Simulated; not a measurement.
# Fe10B4P2, PBEsol: a self-consistent calculation at fixed positions

Program: an electronic-structure code (development build), plane waves with its own PAW datasets. The cell is a crystal's, with a point defect. It was generated, and needn't be a real material.

## Input

Lengths are in Å, energies in eV and positions fractional. Keys for the starting density, mixing and convergence are left out.

```yaml
crystal:
  lattice:
    - [-0.008596, 5.359578, -0.001012]
    - [5.380815, -0.008596, 0.002716]
    - [2.68355, 2.676444, -5.090645]
  atoms:
    - { symbol: Fe, position: [0.857296, 0.374472, 0.009338] }
    - { symbol: B, position: [0.368358, 0.126364, 0.996032] }
    - { symbol: B, position: [0.13307, 0.627678, 0.007561] }
    - { symbol: B, position: [0.613765, 0.862828, 0.004059] }
    - { symbol: P, position: [0.251042, 0.253759, 0.497757] }
    - { symbol: P, position: [0.7422, 0.749685, 0.501244] }
    - { symbol: Fe, position: [0.008963, 0.000349, 0.00589] }
    - { symbol: Fe, position: [0.489747, 0.499787, 0.999362] }
    - { symbol: Fe, position: [0.8028, 0.291505, 0.726789] }
    - { symbol: Fe, position: [0.308575, 0.466804, 0.725432] }
    - { symbol: Fe, position: [0.466838, 0.973038, 0.718733] }
    - { symbol: B, position: [0.97433, 0.811427, 0.709525] }
    - { symbol: Fe, position: [0.712719, 0.530767, 0.273499] }
    - { symbol: Fe, position: [0.186389, 0.684603, 0.278202] }
    - { symbol: Fe, position: [0.034824, 0.19433, 0.271187] }
    - { symbol: Fe, position: [0.522371, 0.021848, 0.279093] }
kpoints:
  mp_grid: { grid: [4, 4, 4], shift: [0.5, 0.0, 0.0] }
magnetization:
  spin_polarized: true
scf:
  occupations: { method: methfessel_paxton, width: 0.0838 }
hamiltonian:
  pseudopotentials: { kind: paw }
  xc: pbesol
basis:
  ecutwfc: 420
```

## Result

- Free energy: -46579.6706 eV per cell, -2911.2294 eV per atom (its zero depends on the PAW datasets)
- Energy extrapolated to zero smearing: -46579.6704 eV per cell
- Valence electrons: 182
- k-points at the start of the run: 32
- Spin: collinear
- Total spin moment of the cell: about 11.1 μB

Electrons near each atom are the smooth valence density's integral over a sphere (radii in Å: Fe 1.40, B 1.15, P 1.39). The spheres may overlap, only waves up to 11 Å⁻¹ are summed, and the values aren't ionic charges. The spin moments are the program's own, from other spheres that don't overlap.

| Atom | Electrons | Spin moment, μB |
|---|---|---|
| Fe 1 | 17.88 | 0.48 |
| B 2 | 3.42 | -0.06 |
| B 3 | 3.47 | -0.06 |
| B 4 | 3.22 | -0.06 |
| P 5 | 5.45 | -0.04 |
| P 6 | 5.47 | -0.04 |
| Fe 7 | 16.93 | 0.69 |
| Fe 8 | 17.03 | 0.95 |
| Fe 9 | 16.54 | 1.38 |
| Fe 10 | 16.59 | 1.16 |
| Fe 11 | 16.54 | 1.37 |
| B 12 | 2.54 | 0.02 |
| Fe 13 | 16.73 | 1.29 |
| Fe 14 | 16.61 | 1.16 |
| Fe 15 | 16.68 | 1.18 |
| Fe 16 | 16.62 | 1.26 |

Long-wave Fourier components of the smooth valence density, as its integral over the cell times exp(-iG·r), in electrons:

| h k l | d, Å | Re | Im |
|---|---|---|---|
| 0 0 1 | 5.091 | 25.7 | -13.2 |
| 0 1 0 | 4.759 | -11.8 | -19.7 |
| 0 1 1 | 4.755 | 3.12 | -9.31 |
| 1 0 1 | 4.744 | 12.2 | -6.74 |
| 1 0 0 | 4.742 | -3.14 | 4.61 |
| 1 -1 0 | 3.803 | -14.9 | 7.98 |
| 1 1 1 | 3.791 | 13.7 | -8.26 |
| 1 -1 1 | 3.049 | 2.57 | -5.91 |
| 1 -1 -1 | 3.046 | 21.5 | 1.43 |
| 1 1 0 | 3.042 | 17.8 | -19.8 |
| 1 1 2 | 3.040 | 19.5 | -1.77 |
| 0 1 -1 | 2.872 | -17.3 | -4.34 |
| 0 1 2 | 2.869 | -7.88 | 2.85 |
| 1 0 2 | 2.868 | 14.1 | 9.81 |

This state isn't known to be the ground state.
